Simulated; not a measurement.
# ZnPr, PBE +U with spin-orbit coupling: a self-consistent calculation at fixed positions

Program: an electronic-structure code (development build), plane waves with its own PAW datasets. The cell matches entry 9008828 of the Crystallography Open Database, at 1.040 times its volume per atom.

## Input

Lengths are in Å, energies in eV and positions fractional. Keys for the starting density, mixing and convergence are left out.

```yaml
crystal:
  lattice:
    - [3.718782, 0.0, 0.0]
    - [0.0, 3.718782, 0.0]
    - [0.0, 0.0, 3.718782]
  atoms:
    - { symbol: Zn, position: [0.0, 0.0, 0.0] }
    - { symbol: Pr, position: [0.5, 0.5, 0.5] }
kpoints:
  mp_grid: { grid: [5, 5, 5], shift: [0.5, 0.5, 0.5] }
magnetization:
  noncollinear: true
  spin_orbit: true
scf:
  occupations: { method: cold, width: 0.2061 }
hamiltonian:
  pseudopotentials: { kind: paw_fr }
  xc: pbe
  hubbard:
    projectors: all-electron-ortho-atomic
    sites: [{ species: Zn, l: d, u_eff: 9.17 }]
basis:
  ecutwfc: 420
```

## Result

- Free energy: -10259.9425 eV per cell, -5129.9713 eV per atom (its zero depends on the PAW datasets)
- Energy extrapolated to zero smearing: -10259.9005 eV per cell
- Valence electrons: 25
- k-points at the start of the run: 10
- Spin: spinor wavefunctions, with every site's spin moment under 0.01 μB

Electrons near each atom are the smooth valence density's integral over a sphere (radii in Å: Zn 1.40, Pr 1.40). The spheres may overlap, only waves up to 11 Å⁻¹ are summed, and the values aren't ionic charges.

| Atom | Electrons |
|---|---|
| Zn 1 | 11.23 |
| Pr 2 | 10.43 |

Eigenvalues of the Hubbard occupation matrices (spin and orbital together):

- Zn 1 3d: 1.00 1.00 1.00 1.00 1.00 1.00 1.00 1.00 1.00 1.00

Long-wave Fourier components of the smooth valence density, as its integral over the cell times exp(-iG·r), in electrons:

| h k l | d, Å | Re | Im |
|---|---|---|---|
| 0 0 1 | 3.719 | 2.20 | 0.00 |
| 0 1 0 | 3.719 | 2.20 | 0.00 |
| 1 0 0 | 3.719 | 2.20 | 0.00 |
| 0 1 1 | 2.630 | 12.3 | 0.00 |
| 0 1 -1 | 2.630 | 12.3 | 0.00 |
| 1 0 1 | 2.630 | 12.3 | 0.00 |
| 1 0 -1 | 2.630 | 12.3 | 0.00 |
| 1 1 0 | 2.630 | 12.3 | 0.00 |
| 1 -1 0 | 2.630 | 12.3 | 0.00 |
| 1 1 1 | 2.147 | 3.63 | 0.00 |
| 1 1 -1 | 2.147 | 3.63 | 0.00 |
| 1 -1 1 | 2.147 | 3.63 | 0.00 |
| 1 -1 -1 | 2.147 | 3.63 | 0.00 |
| 0 0 2 | 1.859 | 7.94 | 0.00 |

A later search on this cell and these settings reached a state 287 meV per atom lower, so the state above isn't the ground state. An open f shell has many self-consistent states, and a run often ends in a higher one.
